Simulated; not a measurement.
# Dy2As4Cu2, PBE: a self-consistent calculation at fixed positions

Program: an electronic-structure code (development build), plane waves with its own PAW datasets. The cell is strained, with displaced atoms. It was generated, and needn't be a real material.

## Input

Lengths are in Å, energies in eV and positions fractional. Keys for the starting density, mixing and convergence are left out.

```yaml
crystal:
  lattice:
    - [3.927857, -0.029331, -0.032992]
    - [-0.029331, 3.896364, -0.136726]
    - [-0.083644, -0.346638, 9.878683]
  atoms:
    - { symbol: Dy, position: [0.341051, 0.230291, 0.204505] }
    - { symbol: Dy, position: [0.693138, 0.764072, 0.742247] }
    - { symbol: As, position: [0.787233, 0.191036, 0.988818] }
    - { symbol: As, position: [0.271376, 0.710554, 0.017577] }
    - { symbol: As, position: [0.725544, 0.757439, 0.33454] }
    - { symbol: As, position: [0.289005, 0.301606, 0.655651] }
    - { symbol: Cu, position: [0.745643, 0.241337, 0.486632] }
    - { symbol: Cu, position: [0.219281, 0.808333, 0.509344] }
kpoints:
  mp_grid: { grid: [5, 5, 2], shift: [0.5, 0.0, 0.5] }
magnetization:
  spin_polarized: false
scf:
  occupations: { method: fermi_dirac }
  lower_state_search: "off"
hamiltonian:
  pseudopotentials: { kind: paw }
  xc: pbe
basis:
  ecutwfc: 420
```

## Result

- Free energy: -53882.8931 eV per cell, -6735.3616 eV per atom (its zero depends on the PAW datasets)
- Energy extrapolated to zero smearing: -53882.1682 eV per cell
- Valence electrons: 138
- k-points at the start of the run: 25
- Spin: not polarised

Electrons near each atom are the smooth valence density's integral over a sphere (radii in Å: Dy 1.40, As 1.40, Cu 1.40). The spheres may overlap, only waves up to 11 Å⁻¹ are summed, and the values aren't ionic charges.

| Atom | Electrons |
|---|---|
| Dy 1 | 18.10 |
| Dy 2 | 18.04 |
| As 3 | 14.06 |
| As 4 | 14.12 |
| As 5 | 14.24 |
| As 6 | 14.42 |
| Cu 7 | 18.72 |
| Cu 8 | 18.72 |

Long-wave Fourier components of the smooth valence density, as its integral over the cell times exp(-iG·r), in electrons:

| h k l | d, Å | Re | Im |
|---|---|---|---|
| 0 0 1 | 9.859 | -19.1 | -0.77 |
| 0 0 2 | 4.930 | 17.5 | -11.4 |
| 1 0 0 | 3.927 | -14.2 | 1.70 |
| 0 1 0 | 3.889 | 7.96 | 0.01 |
| 0 1 -1 | 3.708 | 6.59 | -0.05 |
| 1 0 -1 | 3.671 | 5.00 | -6.29 |
| 1 0 1 | 3.626 | -6.98 | -1.81 |
| 0 1 1 | 3.534 | -12.2 | -6.05 |
| 0 0 3 | 3.286 | 3.67 | -4.95 |
| 0 1 -2 | 3.163 | 22.2 | -7.19 |
| 1 0 -2 | 3.098 | 46.3 | -9.47 |
| 1 0 2 | 3.046 | -14.9 | 1.42 |
| 0 1 2 | 2.954 | -9.74 | -0.90 |
| 1 -1 0 | 2.785 | -3.81 | 2.11 |

This state isn't known to be the ground state.
